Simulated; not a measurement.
# Rh3B2Gd, a composed functional: a self-consistent calculation at fixed positions

Program: an electronic-structure code (development build), plane waves with its own PAW datasets. The cell is a known structure type with other elements put in, at an estimated volume. It was generated, and needn't be a real material.

## Input

Lengths are in Å, energies in eV and positions fractional. Keys for the starting density, mixing and convergence are left out.

```yaml
crystal:
  lattice:
    - [5.468482, 0.0, 0.0]
    - [2.734241, -4.738327, 0.0]
    - [0.04962, 0.0, -3.165984]
  atoms:
    - { symbol: Rh, position: [0.5, 0.5, 0.5] }
    - { symbol: Rh, position: [0.0, 0.5, 0.5] }
    - { symbol: B, position: [0.336, 0.328, 0.0] }
    - { symbol: B, position: [0.664, 0.672, 0.0] }
    - { symbol: Gd, position: [0.0, 0.0, 0.0] }
    - { symbol: Rh, position: [0.5, 0.0, 0.5] }
kpoints:
  mp_grid: { grid: [4, 4, 6], shift: [0.0, 0.0, 0.0] }
magnetization:
  spin_polarized: false
scf:
  occupations: { method: fermi_dirac }
  lower_state_search: standard
hamiltonian:
  pseudopotentials: { kind: paw }
  xc: { exchange: r2scan, correlation: pbe }
basis:
  ecutwfc: 500
```

## Result

- Free energy: -28898.6235 eV per cell, -4816.4373 eV per atom (its zero depends on the PAW datasets)
- Energy extrapolated to zero smearing: -28898.5233 eV per cell
- Valence electrons: 75
- k-points at the start of the run: 52 (the crystal's symmetry wasn't imposed)
- Spin: not polarised

Electrons near each atom are the smooth valence density's integral over a sphere (radii in Å: Rh 1.40, B 1.15, Gd 1.40). The spheres may overlap, only waves up to 11 Å⁻¹ are summed, and the values aren't ionic charges.

| Atom | Electrons |
|---|---|
| Rh 1 | 16.56 |
| Rh 2 | 16.56 |
| B 3 | 2.92 |
| B 4 | 2.92 |
| Gd 5 | 15.88 |
| Rh 6 | 16.61 |

Long-wave Fourier components of the smooth valence density, as its integral over the cell times exp(-iG·r), in electrons:

| h k l | d, Å | Re | Im |
|---|---|---|---|
| 0 1 0 | 4.738 | -2.00 | 0.00 |
| 1 0 0 | 4.736 | -2.18 | 0.00 |
| 1 1 0 | 4.736 | -2.18 | 0.00 |
| 0 0 1 | 3.166 | -19.6 | 0.00 |
| 1 2 0 | 2.735 | 1.91 | 0.00 |
| 1 -1 0 | 2.735 | 1.91 | 0.00 |
| 2 1 0 | 2.734 | 1.91 | 0.00 |
| 1 0 1 | 2.649 | 17.8 | 0.00 |
| 1 1 1 | 2.649 | 17.8 | 0.00 |
| 0 1 1 | 2.632 | 17.8 | 0.00 |
| 0 1 -1 | 2.632 | 17.8 | 0.00 |
| 1 0 -1 | 2.616 | 17.6 | 0.00 |
| 1 1 -1 | 2.616 | 17.6 | 0.00 |
| 0 2 0 | 2.369 | 32.6 | 0.00 |

This state isn't known to be the ground state.
